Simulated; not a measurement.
# Mo2O4, a composed functional: a self-consistent calculation at fixed positions

Program: an electronic-structure code (development build), plane waves with its own PAW datasets. The cell is a known structure type with other elements put in, at an estimated volume. It was generated, and needn't be a real material.

## Input

Lengths are in Å, energies in eV and positions fractional. Keys for the starting density, mixing and convergence are left out.

```yaml
crystal:
  lattice:
    - [0.0, 2.695598, 0.0]
    - [3.703181, -1.347799, 0.0]
    - [-0.613102, 1.347799, -5.495206]
  atoms:
    - { symbol: Mo, position: [0.8452, 0.3922, 0.7018] }
    - { symbol: Mo, position: [0.1548, 0.6078, 0.2982] }
    - { symbol: O, position: [0.1665, 0.2568, 0.9688] }
    - { symbol: O, position: [0.8785, 0.7432, 0.0312] }
    - { symbol: O, position: [0.5933, 0.8021, 0.6067] }
    - { symbol: O, position: [0.3979, 0.1979, 0.3933] }
kpoints:
  mp_grid: { grid: [7, 5, 4], shift: [0.5, 0.0, 0.5] }
magnetization:
  spin_polarized: false
scf:
  occupations: { method: methfessel_paxton, width: 0.0157 }
  lower_state_search: "off"
hamiltonian:
  pseudopotentials: { kind: paw }
  xc:
    exchange: { pbe: { weight: 1.0, kappa: 1.205, mu: 0.2083 } }
    correlation: lda
basis:
  ecutwfc: 420
```

## Result

- Free energy: -12295.8378 eV per cell, -2049.3063 eV per atom (its zero depends on the PAW datasets)
- Energy extrapolated to zero smearing: -12295.8378 eV per cell
- Valence electrons: 52
- k-points at the start of the run: 70
- Spin: not polarised

Electrons near each atom are the smooth valence density's integral over a sphere (radii in Å: Mo 1.40, O 0.95). The spheres may overlap, only waves up to 11 Å⁻¹ are summed, and the values aren't ionic charges.

| Atom | Electrons |
|---|---|
| Mo 1 | 13.14 |
| Mo 2 | 13.14 |
| O 3 | 5.71 |
| O 4 | 5.71 |
| O 5 | 5.79 |
| O 6 | 5.79 |

Long-wave Fourier components of the smooth valence density, as the integral over the cell of the density times exp(-iG·r), in electrons:

| h k l | d, Å | Re | Im |
|---|---|---|---|
| 0 0 1 | 5.495 | -4.53 | 0.00 |
| 0 1 0 | 3.680 | -11.6 | 0.00 |
| 0 1 -1 | 3.228 | -4.98 | 0.00 |
| 0 1 1 | 2.912 | 6.52 | 0.00 |
| 0 0 2 | 2.748 | -1.69 | 0.00 |
| 1 0 0 | 2.487 | 5.34 | -0.84 |
| 1 -1 1 | 2.487 | 5.34 | -0.84 |
| 1 0 1 | 2.446 | -3.70 | -0.75 |
| 1 -1 0 | 2.446 | -3.70 | -0.75 |
| 0 1 -2 | 2.329 | 1.95 | 0.00 |
| 1 0 -1 | 2.121 | 15.4 | -0.23 |
| 1 -1 2 | 2.121 | 15.4 | -0.23 |
| 0 1 2 | 2.093 | 11.4 | 0.00 |
| 1 0 2 | 2.046 | 7.86 | -0.70 |

This state isn't known to be the ground state.
